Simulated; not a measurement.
# Si2Rh2Gd, LDA: a self-consistent calculation at fixed positions

Program: an electronic-structure code (development build), plane waves with its own PAW datasets. The cell is a known structure type with other elements put in, at an estimated volume. It was generated, and needn't be a real material.

## Input

Lengths are in Å, energies in eV and positions fractional. Keys for the starting density, mixing and convergence are left out.

```yaml
crystal:
  lattice:
    - [0.0, 4.08669067, 0.0]
    - [4.08669067, 0.0, 0.0]
    - [2.04334533, 2.04334533, -5.1009206]
  atoms:
    - { symbol: Si, position: [0.38, 0.38, 0.24] }
    - { symbol: Si, position: [0.62, 0.62, 0.76] }
    - { symbol: Rh, position: [0.75, 0.25, 0.5], spin: 1.0 }
    - { symbol: Rh, position: [0.25, 0.75, 0.5], spin: 1.0 }
    - { symbol: Gd, position: [0.0, 0.0, 0.0], spin: 7.0 }
kpoints:
  mp_grid: { grid: [5, 5, 4], shift: [0.5, 0.5, 0.5] }
magnetization:
  spin_polarized: true
scf:
  occupations: { method: fermi_dirac }
  lower_state_search: "off"
hamiltonian:
  pseudopotentials: { kind: paw }
  xc: lda
basis:
  ecutwfc: 420
```

## Result

- Free energy: -22907.0542 eV per cell, -4581.4108 eV per atom (its zero depends on the PAW datasets)
- Energy extrapolated to zero smearing: -22907.0098 eV per cell
- Valence electrons: 60
- k-points at the start of the run: 30
- Spin: collinear
- Total spin moment of the cell: about 7.0 μB

Electrons near each atom are the smooth valence density's integral over a sphere (radii in Å: Si 1.40, Rh 1.40, Gd 1.40). The spheres may overlap, only waves up to 11 Å⁻¹ are summed, and the values aren't ionic charges. The spin moments are the program's own, from other spheres that don't overlap.

| Atom | Electrons | Spin moment, μB |
|---|---|---|
| Si 1 | 3.76 | 0.00 |
| Si 2 | 3.76 | 0.00 |
| Rh 3 | 16.47 | 0.01 |
| Rh 4 | 16.47 | 0.01 |
| Gd 5 | 15.72 | 6.94 |

Long-wave Fourier components of the smooth valence density, as its integral over the cell times exp(-iG·r), in electrons:

| h k l | d, Å | Re | Im |
|---|---|---|---|
| 0 0 1 | 5.101 | -14.0 | 0.00 |
| 0 1 0 | 3.794 | 9.75 | 0.00 |
| 0 1 1 | 3.794 | 9.75 | 0.00 |
| 1 0 0 | 3.794 | 9.75 | 0.00 |
| 1 0 1 | 3.794 | 9.75 | 0.00 |
| 1 1 1 | 2.890 | -8.78 | 0.00 |
| 1 -1 0 | 2.890 | -8.78 | 0.00 |
| 0 1 2 | 2.614 | 9.96 | 0.00 |
| 0 1 -1 | 2.614 | 9.96 | 0.00 |
| 1 0 2 | 2.614 | 9.96 | 0.00 |
| 1 0 -1 | 2.614 | 9.96 | 0.00 |
| 0 0 2 | 2.550 | 25.9 | 0.00 |
| 1 1 2 | 2.514 | 26.8 | 0.00 |
| 1 -1 1 | 2.514 | 26.8 | 0.00 |

This state isn't known to be the ground state.
